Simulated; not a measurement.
# VSe2Na, r2SCAN: a self-consistent calculation at fixed positions

Program: an electronic-structure code (development build), plane waves with its own PAW datasets. The cell is a known structure type with other elements put in, then strained and with its atoms displaced. It was generated, and needn't be a real material.

## Input

Lengths are in Å, energies in eV and positions fractional. Keys for the starting density, mixing and convergence are left out.

```yaml
crystal:
  lattice:
    - [1.726377, 3.041129, -0.023147]
    - [-1.783489, 3.074103, 0.005518]
    - [-0.040989, -2.059721, 7.342374]
  atoms:
    - { symbol: V, position: [0.026053, 0.98842, 0.033955] }
    - { symbol: Se, position: [0.636739, 0.60423, 0.824402] }
    - { symbol: Na, position: [0.820897, 0.862018, 0.48662] }
    - { symbol: Se, position: [0.454791, 0.368023, 0.230732] }
kpoints:
  mp_grid: { grid: [6, 6, 3], shift: [0.0, 0.0, 0.0] }
magnetization:
  spin_polarized: false
scf:
  occupations: { method: fermi_dirac, width: 0.0134 }
  lower_state_search: "off"
hamiltonian:
  pseudopotentials: { kind: paw }
  xc: r2scan
basis:
  ecutwfc: 500
```

## Result

- Free energy: -15365.3716 eV per cell, -3841.3429 eV per atom (its zero depends on the PAW datasets)
- Energy extrapolated to zero smearing: -15365.3711 eV per cell
- Valence electrons: 54
- k-points at the start of the run: 56
- Spin: not polarised

Electrons near each atom are the smooth valence density's integral over a sphere (radii in Å: V 1.40, Se 1.40, Na 1.40). The spheres may overlap, only waves up to 11 Å⁻¹ are summed, and the values aren't ionic charges.

| Atom | Electrons |
|---|---|
| V 1 | 12.23 |
| Se 2 | 15.15 |
| Na 3 | 8.34 |
| Se 4 | 15.31 |

Long-wave Fourier components of the smooth valence density, as the integral over the cell of the density times exp(-iG·r), in electrons:

| h k l | d, Å | Re | Im |
|---|---|---|---|
| 0 0 1 | 7.336 | 11.8 | -4.70 |
| 0 0 2 | 3.668 | -3.70 | 4.29 |
| 0 1 0 | 3.044 | -3.52 | 4.29 |
| 1 1 -1 | 3.031 | -8.25 | -4.77 |
| 1 0 0 | 2.984 | -6.57 | 9.88 |
| 0 1 -1 | 2.947 | 12.3 | 0.06 |
| 1 1 0 | 2.941 | 10.9 | 4.23 |
| 1 0 -1 | 2.924 | 10.7 | -5.98 |
| 0 1 1 | 2.693 | -13.5 | -4.74 |
| 1 1 -2 | 2.679 | -9.30 | 6.47 |
| 1 0 1 | 2.628 | -8.76 | -1.90 |
| 1 0 -2 | 2.510 | 29.5 | 8.06 |
| 0 1 -2 | 2.504 | 28.0 | 15.3 |
| 1 1 1 | 2.504 | 27.5 | -14.5 |

This state isn't known to be the ground state.
